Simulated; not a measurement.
# PbSe, HSE06: a self-consistent calculation at fixed positions

Program: an electronic-structure code (development build), plane waves with its own PAW datasets. The cell is a known structure type with other elements put in, at an estimated volume. It was generated, and needn't be a real material.

## Input

Lengths are in Å, energies in eV and positions fractional. Keys for the starting density, mixing and convergence are left out.

```yaml
crystal:
  lattice:
    - [0.0, 3.014482, 3.014482]
    - [3.014482, 0.0, 3.014482]
    - [3.014482, 3.014482, 0.0]
  atoms:
    - { symbol: Pb, position: [0.0, 0.0, 0.0] }
    - { symbol: Se, position: [0.5, 0.5, 0.5] }
kpoints:
  mp_grid: { grid: [3, 3, 3], shift: [0, 0, 0] }
magnetization:
  spin_polarized: false
scf:
  occupations: { method: fermi_dirac }
hamiltonian:
  pseudopotentials: { kind: paw }
  xc: hse06
basis:
  ecutwfc: 420
```

## Result

The hybrid ran on the mesh above. Its free energy and density were then corrected to a 5×5×5 mesh, by adding the change that a PBE run showed between the two meshes.

- Free energy: -17381.7049 eV per cell, -8690.8525 eV per atom (its zero depends on the PAW datasets)
- Valence electrons: 30
- k-points at the start of the run: 4
- Spin: not polarised

Electrons near each atom are the smooth valence density's integral over a sphere (radii in Å: Pb 1.40, Se 1.40). The spheres may overlap, only waves up to 11 Å⁻¹ are summed, and the values aren't ionic charges.

| Atom | Electrons |
|---|---|
| Pb 1 | 11.87 |
| Se 2 | 15.04 |

Long-wave Fourier components of the smooth valence density, as its integral over the cell times exp(-iG·r), in electrons:

| h k l | d, Å | Re | Im |
|---|---|---|---|
| 0 0 1 | 3.481 | -3.39 | 0.00 |
| 0 1 0 | 3.481 | -3.39 | 0.00 |
| 1 0 0 | 3.481 | -3.39 | 0.00 |
| 1 1 1 | 3.481 | -3.39 | 0.00 |
| 0 1 1 | 3.014 | 18.5 | 0.00 |
| 1 0 1 | 3.014 | 18.5 | 0.00 |
| 1 1 0 | 3.014 | 18.5 | 0.00 |
| 0 1 -1 | 2.132 | 13.0 | 0.00 |
| 1 0 -1 | 2.132 | 13.0 | 0.00 |
| 1 1 2 | 2.132 | 13.0 | 0.00 |
| 1 2 1 | 2.132 | 13.0 | 0.00 |
| 1 -1 0 | 2.132 | 13.0 | 0.00 |
| 2 1 1 | 2.132 | 13.0 | 0.00 |
| 1 1 -1 | 1.818 | -3.39 | 0.00 |

This state isn't known to be the ground state.
